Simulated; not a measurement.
# BeTi, a composed functional: a self-consistent calculation at fixed positions

Program: an electronic-structure code (development build), plane waves with its own PAW datasets. The cell is a known structure type with other elements put in, at an estimated volume. It was generated, and needn't be a real material.

## Input

Lengths are in Å, energies in eV and positions fractional. Keys for the starting density, mixing and convergence are left out.

```yaml
crystal:
  lattice:
    - [2.791276, 0.0, 0.0]
    - [0.0, 2.791276, 0.0]
    - [0.0, 0.0, 2.791276]
  atoms:
    - { symbol: Be, position: [0.0, 0.0, 0.0], spin: 0.0 }
    - { symbol: Ti, position: [0.5, 0.5, 0.5], spin: 1.0 }
kpoints:
  mp_grid: { grid: [4, 4, 4], shift: [0, 0, 0] }
magnetization:
  spin_polarized: true
scf:
  occupations: { method: fermi_dirac }
hamiltonian:
  pseudopotentials: { kind: paw }
  xc:
    exchange: hjs_pbesol
    correlation: pbesol
    exx: { coeff: 0.201, omega: 0.181 }
basis:
  ecutwfc: 420
```

## Result

The hybrid ran on the mesh above. Its free energy and density were then corrected to a 6×6×6 mesh, by adding the change that a PBEsol run showed between the two meshes.

- Free energy: -2570.6386 eV per cell, -1285.3193 eV per atom (its zero depends on the PAW datasets)
- Valence electrons: 14
- k-points at the start of the run: 10
- Spin: collinear, with every site's spin moment under 0.01 μB

Electrons near each atom are the smooth valence density's integral over a sphere (radii in Å: Be 1.31, Ti 1.40). The spheres may overlap, only waves up to 11 Å⁻¹ are summed, and the values aren't ionic charges.

| Atom | Electrons |
|---|---|
| Be 1 | 2.49 |
| Ti 2 | 11.32 |

Long-wave Fourier components of the smooth valence density, as its integral over the cell times exp(-iG·r), in electrons:

| h k l | d, Å | Re | Im |
|---|---|---|---|
| 0 0 1 | 2.791 | -6.29 | 0.00 |
| 0 1 0 | 2.791 | -6.29 | 0.00 |
| 1 0 0 | 2.791 | -6.29 | 0.00 |
| 0 1 1 | 1.974 | 4.71 | 0.00 |
| 0 1 -1 | 1.974 | 4.71 | 0.00 |
| 1 0 1 | 1.974 | 4.71 | 0.00 |
| 1 0 -1 | 1.974 | 4.71 | 0.00 |
| 1 1 0 | 1.974 | 4.71 | 0.00 |
| 1 -1 0 | 1.974 | 4.71 | 0.00 |
| 1 1 1 | 1.611 | -3.56 | 0.00 |
| 1 1 -1 | 1.611 | -3.56 | 0.00 |
| 1 -1 1 | 1.611 | -3.56 | 0.00 |
| 1 -1 -1 | 1.611 | -3.56 | 0.00 |
| 0 0 2 | 1.396 | 2.56 | 0.00 |

This state isn't known to be the ground state.
